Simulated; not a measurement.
# Tb2O6Si2, PBE: a self-consistent calculation at fixed positions

Program: an electronic-structure code (development build), plane waves with its own PAW datasets. The cell is a known structure type with other elements put in, at an estimated volume. It was generated, and needn't be a real material.

## Input

Lengths are in Å, energies in eV and positions fractional. Keys for the starting density, mixing and convergence are left out.

```yaml
crystal:
  lattice:
    - [2.64222, 4.576455, 0.0]
    - [-2.64222, 4.576455, 0.0]
    - [-2.64222, 1.525481, 5.809842]
  atoms:
    - { symbol: Tb, position: [0.0, 0.0, 0.0] }
    - { symbol: Tb, position: [0.5, 0.0, 0.5] }
    - { symbol: O, position: [0.9713, 0.7787, 0.75] }
    - { symbol: O, position: [0.25, 0.2213, 0.75] }
    - { symbol: O, position: [0.5287, 0.5, 0.75] }
    - { symbol: O, position: [0.0287, 0.2213, 0.25] }
    - { symbol: O, position: [0.75, 0.7787, 0.25] }
    - { symbol: O, position: [0.4713, 0.5, 0.25] }
    - { symbol: Si, position: [0.25, 0.5, 0.75] }
    - { symbol: Si, position: [0.75, 0.5, 0.25] }
kpoints:
  mp_grid: { grid: [4, 5, 3], shift: [0.0, 0.0, 0.0] }
magnetization:
  spin_polarized: false
scf:
  occupations: { method: fermi_dirac }
  lower_state_search: "off"
hamiltonian:
  pseudopotentials: { kind: paw }
  xc: pbe
basis:
  ecutwfc: 420
```

## Result

- Free energy: -24562.7809 eV per cell, -2456.2781 eV per atom (its zero depends on the PAW datasets)
- Energy extrapolated to zero smearing: -24561.8949 eV per cell
- Valence electrons: 82
- k-points at the start of the run: 31
- Spin: not polarised

Electrons near each atom are the smooth valence density's integral over a sphere (radii in Å: Tb 1.40, O 0.95, Si 1.40). The spheres may overlap, only waves up to 11 Å⁻¹ are summed, and the values aren't ionic charges.

| Atom | Electrons |
|---|---|
| Tb 1 | 16.93 |
| Tb 2 | 16.93 |
| O 3 | 5.94 |
| O 4 | 5.94 |
| O 5 | 5.94 |
| O 6 | 5.94 |
| O 7 | 5.94 |
| O 8 | 5.94 |
| Si 9 | 8.56 |
| Si 10 | 8.56 |

Long-wave Fourier components of the smooth valence density, as its integral over the cell times exp(-iG·r), in electrons:

| h k l | d, Å | Re | Im |
|---|---|---|---|
| 0 1 0 | 4.052 | 17.9 | 0.00 |
| 1 0 -1 | 4.052 | 17.9 | 0.00 |
| 1 1 1 | 4.052 | 17.9 | 0.00 |
| 1 1 -1 | 3.156 | 32.7 | 0.00 |
| 0 1 2 | 3.156 | 32.7 | 0.00 |
| 1 0 1 | 3.156 | 32.7 | 0.00 |
| 0 0 2 | 2.905 | -5.87 | 0.00 |
| 1 2 1 | 2.642 | 11.6 | 0.00 |
| 2 1 0 | 2.642 | 11.6 | 0.00 |
| 1 -1 -1 | 2.642 | 11.6 | 0.00 |
| 1 2 0 | 2.405 | -17.8 | 0.00 |
| 1 2 2 | 2.405 | 17.8 | 0.00 |
| 2 1 -1 | 2.405 | 17.8 | 0.00 |
| 2 1 1 | 2.405 | -17.8 | 0.00 |

This state isn't known to be the ground state.
